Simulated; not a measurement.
# TeO2K2, r2SCAN: a self-consistent calculation at fixed positions

Program: an electronic-structure code (development build), plane waves with its own PAW datasets. The cell is a known structure type with other elements put in, at an estimated volume, with no exact symmetry. It was generated, and needn't be a real material.

## Input

Lengths are in Å, energies in eV and positions fractional. Keys for the starting density, mixing and convergence are left out.

```yaml
crystal:
  lattice:
    - [-0.16381771, 4.21264816, 0.007329]
    - [4.22446326, -0.16381771, -0.00151662]
    - [2.03272122, 2.01282084, -6.62705051]
  atoms:
    - { symbol: Te, position: [0.972008, 0.095122, 0.979228] }
    - { symbol: O, position: [0.230591, 0.722085, 0.466397] }
    - { symbol: O, position: [0.739143, 0.253885, 0.481383] }
    - { symbol: K, position: [0.380672, 0.316631, 0.282839] }
    - { symbol: K, position: [0.709604, 0.669909, 0.680903] }
kpoints:
  mp_grid: { grid: [5, 5, 3], shift: [0.0, 0.0, 0.5] }
magnetization:
  spin_polarized: false
scf:
  occupations: { method: fermi_dirac }
  lower_state_search: "off"
hamiltonian:
  pseudopotentials: { kind: paw }
  xc: r2scan
basis:
  ecutwfc: 500
```

## Result

- Free energy: -11210.8545 eV per cell, -2242.1709 eV per atom (its zero depends on the PAW datasets)
- Energy extrapolated to zero smearing: -11210.6979 eV per cell
- Valence electrons: 46
- k-points at the start of the run: 38
- Spin: not polarised

Electrons near each atom are the smooth valence density's integral over a sphere (radii in Å: Te 1.40, O 0.95, K 1.40). The spheres may overlap, only waves up to 11 Å⁻¹ are summed, and the values aren't ionic charges.

| Atom | Electrons |
|---|---|
| Te 1 | 13.88 |
| O 2 | 5.34 |
| O 3 | 5.34 |
| K 4 | 8.00 |
| K 5 | 7.99 |

Long-wave Fourier components of the smooth valence density, as its integral over the cell times exp(-iG·r), in electrons:

| h k l | d, Å | Re | Im |
|---|---|---|---|
| 0 0 1 | 6.630 | -2.32 | -0.62 |
| 0 1 1 | 4.018 | 2.91 | -6.21 |
| 0 1 0 | 4.016 | 2.86 | -6.79 |
| 1 0 0 | 4.011 | 5.39 | 3.83 |
| 1 0 1 | 4.003 | 2.10 | 4.64 |
| 0 0 2 | 3.315 | 10.0 | 3.64 |
| 1 -1 0 | 3.099 | 7.67 | 3.17 |
| 0 1 2 | 3.051 | 16.2 | -1.37 |
| 1 0 -1 | 3.051 | 18.9 | -3.44 |
| 0 1 -1 | 3.050 | 17.7 | -7.11 |
| 1 0 2 | 3.041 | 19.0 | 3.93 |
| 1 1 1 | 2.867 | 9.77 | -6.54 |
| 1 -1 -1 | 2.810 | 13.2 | 5.01 |
| 1 -1 1 | 2.804 | 10.1 | 9.16 |

This state isn't known to be the ground state.
